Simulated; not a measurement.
# Ag2Hg2As2S6, r2SCAN: a self-consistent calculation at fixed positions

Program: an electronic-structure code (development build), plane waves with its own PAW datasets. The cell is a known structure type with other elements put in, at an estimated volume, with no exact symmetry. It was generated, and needn't be a real material.

## Input

Lengths are in Å, energies in eV and positions fractional. Keys for the starting density, mixing and convergence are left out.

```yaml
crystal:
  lattice:
    - [-7.60084744, -0.00783364, 0.03345842]
    - [-1.4069035, -5.56221465, 2.95941834]
    - [-1.3954691, 5.56823604, 2.97608869]
  atoms:
    - { symbol: Ag, position: [0.718333, 0.984734, 0.007454] }
    - { symbol: Ag, position: [0.240949, 0.978325, 0.961789] }
    - { symbol: Hg, position: [0.180964, 0.697351, 0.342577] }
    - { symbol: Hg, position: [0.706681, 0.33205, 0.673361] }
    - { symbol: As, position: [0.714052, 0.694925, 0.398244] }
    - { symbol: As, position: [0.22989, 0.374556, 0.625141] }
    - { symbol: S, position: [0.551664, 0.448001, 0.465418] }
    - { symbol: S, position: [0.098728, 0.404913, 0.395835] }
    - { symbol: S, position: [0.005149, 0.169104, 0.724923] }
    - { symbol: S, position: [0.523729, 0.77633, 0.199468] }
    - { symbol: S, position: [0.604886, 0.989662, 0.698482] }
    - { symbol: S, position: [0.069251, 0.760182, 0.027631] }
kpoints:
  mp_grid: { grid: [3, 4, 4], shift: [0.0, 0.0, 0.5] }
magnetization:
  spin_polarized: false
scf:
  occupations: { method: fermi_dirac, width: 0.0141 }
  lower_state_search: "off"
hamiltonian:
  pseudopotentials: { kind: paw }
  xc: r2scan
basis:
  ecutwfc: 500
```

## Result

- Free energy: -58025.0087 eV per cell, -4835.4174 eV per atom (its zero depends on the PAW datasets)
- Energy extrapolated to zero smearing: -58025.0087 eV per cell
- Valence electrons: 144
- k-points at the start of the run: 24
- Spin: not polarised

Electrons near each atom are the smooth valence density's integral over a sphere (radii in Å: Ag 1.40, Hg 1.40, As 1.40, S 1.32). The spheres may overlap, only waves up to 11 Å⁻¹ are summed, and the values aren't ionic charges.

| Atom | Electrons |
|---|---|
| Ag 1 | 18.01 |
| Ag 2 | 18.11 |
| Hg 3 | 18.71 |
| Hg 4 | 18.76 |
| As 5 | 14.98 |
| As 6 | 14.29 |
| S 7 | 5.51 |
| S 8 | 5.75 |
| S 9 | 5.31 |
| S 10 | 5.33 |
| S 11 | 6.31 |
| S 12 | 5.49 |

Long-wave Fourier components of the smooth valence density, as the integral over the cell of the density times exp(-iG·r), in electrons:

| h k l | d, Å | Re | Im |
|---|---|---|---|
| 1 0 0 | 6.859 | -1.08 | 0.74 |
| 0 1 -1 | 5.565 | 8.42 | 2.99 |
| 0 0 1 | 5.235 | -8.32 | 5.26 |
| 1 0 1 | 5.226 | -8.02 | -5.15 |
| 1 1 0 | 5.225 | 5.02 | 6.22 |
| 0 1 0 | 5.222 | 5.15 | 9.43 |
| 1 1 -1 | 4.328 | -4.43 | -7.46 |
| 1 -1 1 | 4.315 | -2.49 | -2.66 |
| 1 0 -1 | 3.561 | 7.93 | 1.76 |
| 2 1 0 | 3.556 | 1.05 | 2.31 |
| 1 -1 0 | 3.553 | -9.42 | 2.17 |
| 2 0 1 | 3.552 | -5.30 | 2.78 |
| 2 0 0 | 3.429 | -54.5 | -43.4 |
| 1 1 1 | 3.282 | 6.67 | 2.43 |

This state isn't known to be the ground state.
